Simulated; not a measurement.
# ReTm2F6, PBE +U: a self-consistent calculation at fixed positions

Program: an electronic-structure code (development build), plane waves with its own PAW datasets. The cell is a known structure type with other elements put in, then strained and with its atoms displaced. It was generated, and needn't be a real material.

## Input

Lengths are in Å, energies in eV and positions fractional. Keys for the starting density, mixing and convergence are left out.

```yaml
crystal:
  lattice:
    - [3.263858, 5.897948, 0.038356]
    - [-3.407095, 5.980646, 0.018783]
    - [0.015229, 0.025668, 5.179065]
  atoms:
    - { symbol: Re, position: [0.01041, 0.00987, 0.999962] }
    - { symbol: Tm, position: [0.6891, 0.666605, 0.699528] }
    - { symbol: Tm, position: [0.366763, 0.317148, 0.287046] }
    - { symbol: F, position: [0.32002, 0.831711, 0.230882] }
    - { symbol: F, position: [0.854443, 0.308687, 0.246343] }
    - { symbol: F, position: [0.84089, 0.836953, 0.242821] }
    - { symbol: F, position: [0.184966, 0.144273, 0.745328] }
    - { symbol: F, position: [0.151115, 0.690851, 0.771866] }
    - { symbol: F, position: [0.672627, 0.167118, 0.767926] }
kpoints:
  mp_grid: { grid: [3, 3, 4], shift: [0.0, 0.5, 0.0] }
magnetization:
  spin_polarized: true
scf:
  occupations: { method: fermi_dirac }
hamiltonian:
  pseudopotentials: { kind: paw }
  xc: pbe
  hubbard:
    projectors: all-electron-ortho-atomic
    sites:
      - { species: Re, l: d, u: 3.28, j: 0.57 }
      - { species: Tm, l: f, u: 5.21, j: 0.97 }
basis:
  ecutwfc: 420
```

## Result

- Free energy: -41539.8497 eV per cell, -4615.5389 eV per atom (its zero depends on the PAW datasets)
- Energy extrapolated to zero smearing: -41539.8230 eV per cell
- Valence electrons: 103
- k-points at the start of the run: 19
- Spin: collinear
- Total spin moment of the cell: about 4.1 μB

Electrons near each atom are the smooth valence density's integral over a sphere (radii in Å: Re 1.40, Tm 1.40, F 0.96). The spheres may overlap, only waves up to 11 Å⁻¹ are summed, and the values aren't ionic charges. The spin moments are the program's own, from other spheres that don't overlap.

| Atom | Electrons | Spin moment, μB |
|---|---|---|
| Re 1 | 12.97 | 1.19 |
| Tm 2 | 20.63 | 1.01 |
| Tm 3 | 20.63 | 1.01 |
| F 4 | 6.64 | 0.03 |
| F 5 | 6.64 | 0.03 |
| F 6 | 6.61 | 0.00 |
| F 7 | 6.62 | 0.01 |
| F 8 | 6.63 | 0.02 |
| F 9 | 6.62 | 0.01 |

Long-wave Fourier components of the smooth valence density, as its integral over the cell times exp(-iG·r), in electrons:

| h k l | d, Å | Re | Im |
|---|---|---|---|
| 1 1 0 | 5.938 | 0.20 | 1.26 |
| 0 1 0 | 5.877 | 3.45 | -1.22 |
| 1 0 0 | 5.755 | -0.36 | 2.13 |
| 0 0 1 | 5.179 | 3.77 | -0.48 |
| 1 1 1 | 3.922 | 36.1 | -3.50 |
| 0 1 -1 | 3.886 | 35.8 | 0.12 |
| 0 1 1 | 3.885 | -6.35 | -1.35 |
| 1 1 -1 | 3.884 | -3.45 | 4.12 |
| 1 0 1 | 3.869 | -4.06 | 0.97 |
| 1 0 -1 | 3.831 | 33.3 | -6.88 |
| 1 2 0 | 3.441 | 31.2 | -4.13 |
| 2 1 0 | 3.368 | 29.3 | -11.4 |
| 1 -1 0 | 3.335 | 30.0 | -9.16 |
| 2 2 0 | 2.969 | -22.0 | 1.88 |

This state isn't known to be the ground state. An open f shell has many self-consistent states, and a run often ends in a higher one.
